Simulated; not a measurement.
# PdRb2Br6, PBE: a self-consistent calculation at fixed positions

Program: an electronic-structure code (development build), plane waves with its own PAW datasets. The cell is disordered. It was generated, and needn't be a real material.

## Input

Lengths are in Å, energies in eV and positions fractional. Keys for the starting density, mixing and convergence are left out.

```yaml
crystal:
  lattice:
    - [6.577266, 2.070144, 0.371214]
    - [-0.346466, 6.298633, 0.971607]
    - [-1.17684, 0.756465, 6.417511]
  atoms:
    - { symbol: Pd, position: [0.678762, 0.945336, 0.030629] }
    - { symbol: Rb, position: [0.024924, 0.978673, 0.685627] }
    - { symbol: Rb, position: [0.367302, 0.399941, 0.632385] }
    - { symbol: Br, position: [0.276371, 0.501128, 0.09511] }
    - { symbol: Br, position: [0.807382, 0.634148, 0.465773] }
    - { symbol: Br, position: [0.288605, 0.08031, 0.097577] }
    - { symbol: Br, position: [0.063166, 0.823317, 0.24109] }
    - { symbol: Br, position: [0.670801, 0.338188, 0.276281] }
    - { symbol: Br, position: [0.883101, 0.519365, 0.98937] }
kpoints:
  mp_grid: { grid: [3, 3, 3], shift: [0.0, 0.0, 0.0] }
magnetization:
  spin_polarized: false
scf:
  occupations: { method: fermi_dirac }
  lower_state_search: "off"
hamiltonian:
  pseudopotentials: { kind: paw }
  xc: pbe
basis:
  ecutwfc: 420
```

## Result

- Free energy: -30207.5307 eV per cell, -3356.3923 eV per atom (its zero depends on the PAW datasets)
- Energy extrapolated to zero smearing: -30207.4535 eV per cell
- Valence electrons: 78
- k-points at the start of the run: 14
- Spin: not polarised

Electrons near each atom are the smooth valence density's integral over a sphere (radii in Å: Pd 1.40, Rb 1.40, Br 1.40). The spheres may overlap, only waves up to 11 Å⁻¹ are summed, and the values aren't ionic charges.

| Atom | Electrons |
|---|---|
| Pd 1 | 17.03 |
| Rb 2 | 7.47 |
| Rb 3 | 7.47 |
| Br 4 | 6.11 |
| Br 5 | 6.07 |
| Br 6 | 6.08 |
| Br 7 | 6.13 |
| Br 8 | 6.07 |
| Br 9 | 6.04 |

Long-wave Fourier components of the smooth valence density, as its integral over the cell times exp(-iG·r), in electrons:

| h k l | d, Å | Re | Im |
|---|---|---|---|
| 1 0 0 | 6.592 | 1.87 | 9.24 |
| 0 0 1 | 6.235 | 17.1 | -9.88 |
| 0 1 0 | 5.884 | 5.86 | 4.64 |
| 1 1 0 | 5.191 | -6.39 | 16.8 |
| 0 1 1 | 5.128 | 16.1 | 3.43 |
| 1 0 -1 | 4.952 | -9.74 | 3.94 |
| 1 1 1 | 4.295 | -14.0 | 7.99 |
| 1 0 1 | 4.200 | -0.55 | 9.34 |
| 1 -1 0 | 3.872 | 8.17 | -1.00 |
| 1 -1 -1 | 3.838 | -4.97 | 5.06 |
| 0 1 -1 | 3.748 | 9.88 | 3.03 |
| 1 1 -1 | 3.741 | -14.3 | 4.02 |
| 2 1 0 | 3.308 | 5.95 | -17.2 |
| 2 0 0 | 3.296 | -11.5 | -3.64 |

This state isn't known to be the ground state.
